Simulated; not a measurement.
# InTbAg2, r2SCAN: a self-consistent calculation at fixed positions

Program: an electronic-structure code (development build), plane waves with its own PAW datasets. The cell is a known structure type with other elements put in, at an estimated volume. It was generated, and needn't be a real material.

## Input

Lengths are in Å, energies in eV and positions fractional. Keys for the starting density, mixing and convergence are left out.

```yaml
crystal:
  lattice:
    - [0.0, 3.517939, 3.517939]
    - [3.517939, 0.0, 3.517939]
    - [3.517939, 3.517939, 0.0]
  atoms:
    - { symbol: In, position: [0.0, 0.0, 0.0] }
    - { symbol: Tb, position: [0.5, 0.5, 0.5] }
    - { symbol: Ag, position: [0.25, 0.25, 0.25] }
    - { symbol: Ag, position: [0.75, 0.75, 0.75] }
kpoints:
  mp_grid: { grid: [5, 5, 5], shift: [0.0, 0.0, 0.0] }
magnetization:
  spin_polarized: false
scf:
  occupations: { method: gaussian, width: 0.0905 }
  lower_state_search: standard
hamiltonian:
  pseudopotentials: { kind: paw }
  xc: r2scan
basis:
  ecutwfc: 500
```

## Result

- Free energy: -30772.4588 eV per cell, -7693.1147 eV per atom (its zero depends on the PAW datasets)
- Energy extrapolated to zero smearing: -30772.4447 eV per cell
- Valence electrons: 70
- k-points at the start of the run: 63 (the crystal's symmetry wasn't imposed)
- Spin: not polarised

Electrons near each atom are the smooth valence density's integral over a sphere (radii in Å: In 1.40, Tb 1.40, Ag 1.40). The spheres may overlap, only waves up to 11 Å⁻¹ are summed, and the values aren't ionic charges.

| Atom | Electrons |
|---|---|
| In 1 | 11.45 |
| Tb 2 | 16.77 |
| Ag 3 | 18.12 |
| Ag 4 | 18.12 |

Long-wave Fourier components of the smooth valence density, as its integral over the cell times exp(-iG·r), in electrons:

| h k l | d, Å | Re | Im |
|---|---|---|---|
| 0 0 1 | 4.062 | -4.55 | 0.00 |
| 0 1 0 | 4.062 | -4.55 | 0.00 |
| 1 0 0 | 4.062 | -4.55 | 0.00 |
| 1 1 1 | 4.062 | -4.55 | 0.00 |
| 0 1 1 | 3.518 | -6.54 | 0.00 |
| 1 0 1 | 3.518 | -6.54 | 0.00 |
| 1 1 0 | 3.518 | -6.54 | 0.00 |
| 0 1 -1 | 2.488 | 37.6 | 0.00 |
| 1 0 -1 | 2.488 | 37.6 | 0.00 |
| 1 1 2 | 2.488 | 37.6 | 0.00 |
| 1 2 1 | 2.488 | 37.6 | 0.00 |
| 1 -1 0 | 2.488 | 37.6 | 0.00 |
| 2 1 1 | 2.488 | 37.6 | 0.00 |
| 0 1 2 | 2.121 | -3.19 | 0.00 |

This state isn't known to be the ground state.
